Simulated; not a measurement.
# ZrPtRu2Zn6, r2SCAN: a self-consistent calculation at fixed positions

Program: an electronic-structure code (development build), plane waves with its own PAW datasets. The cell is a stack of two films. It was generated, and needn't be a real material.

## Input

Lengths are in Å, energies in eV and positions fractional. Keys for the starting density, mixing and convergence are left out.

```yaml
crystal:
  lattice:
    - [3.437643, 0.015584, 0.005829]
    - [0.018521, 4.093797, -0.026152]
    - [0.017946, -0.067742, 10.551007]
  atoms:
    - { symbol: Zr, position: [0.123477, 0.522396, 0.101539] }
    - { symbol: Pt, position: [0.610415, 0.017747, 0.101947] }
    - { symbol: Ru, position: [0.304476, 0.993954, 0.508146] }
    - { symbol: Ru, position: [0.302415, 0.000906, 0.852692] }
    - { symbol: Zn, position: [0.801338, 0.994421, 0.68137] }
    - { symbol: Zn, position: [0.305305, 0.49282, 0.683362] }
    - { symbol: Zn, position: [0.809427, 0.988985, 0.317188] }
    - { symbol: Zn, position: [0.295374, 0.500733, 0.317481] }
    - { symbol: Zn, position: [0.807518, 0.492943, 0.493793] }
    - { symbol: Zn, position: [0.796713, 0.489913, 0.87084] }
kpoints:
  mp_grid: { grid: [5, 5, 2], shift: [0.5, 0.0, 0.5] }
magnetization:
  spin_polarized: false
scf:
  occupations: { method: cold, width: 0.0232 }
  lower_state_search: "off"
hamiltonian:
  pseudopotentials: { kind: paw }
  xc: r2scan
basis:
  ecutwfc: 500
```

## Result

- Free energy: -48467.8085 eV per cell, -4846.7808 eV per atom (its zero depends on the PAW datasets)
- Energy extrapolated to zero smearing: -48467.8084 eV per cell
- Valence electrons: 134
- k-points at the start of the run: 25
- Spin: not polarised

Electrons near each atom are the smooth valence density's integral over a sphere (radii in Å: Zr 1.40, Pt 1.40, Ru 1.40, Zn 1.40). The spheres may overlap, only waves up to 11 Å⁻¹ are summed, and the values aren't ionic charges.

| Atom | Electrons |
|---|---|
| Zr 1 | 10.26 |
| Pt 2 | 17.28 |
| Ru 3 | 15.25 |
| Ru 4 | 15.13 |
| Zn 5 | 11.76 |
| Zn 6 | 11.55 |
| Zn 7 | 11.58 |
| Zn 8 | 11.64 |
| Zn 9 | 11.56 |
| Zn 10 | 11.46 |

Long-wave Fourier components of the smooth valence density, as its integral over the cell times exp(-iG·r), in electrons:

| h k l | d, Å | Re | Im |
|---|---|---|---|
| 0 0 1 | 10.550 | -5.93 | 3.97 |
| 0 0 2 | 5.275 | -1.21 | -0.50 |
| 0 1 0 | 4.093 | 10.5 | -0.43 |
| 0 1 -1 | 3.833 | 1.71 | -1.11 |
| 0 1 1 | 3.800 | 3.61 | -1.01 |
| 0 0 3 | 3.517 | -8.98 | -7.52 |
| 1 0 0 | 3.438 | -5.32 | -0.60 |
| 1 0 1 | 3.272 | 0.50 | 4.47 |
| 1 0 -1 | 3.265 | -7.78 | 3.27 |
| 0 1 -2 | 3.254 | 0.94 | 5.36 |
| 0 1 2 | 3.214 | 0.43 | -6.23 |
| 1 0 2 | 2.885 | 1.22 | 6.65 |
| 1 0 -2 | 2.875 | -2.98 | -2.53 |
| 0 1 -3 | 2.685 | -3.92 | 4.97 |

This state isn't known to be the ground state.
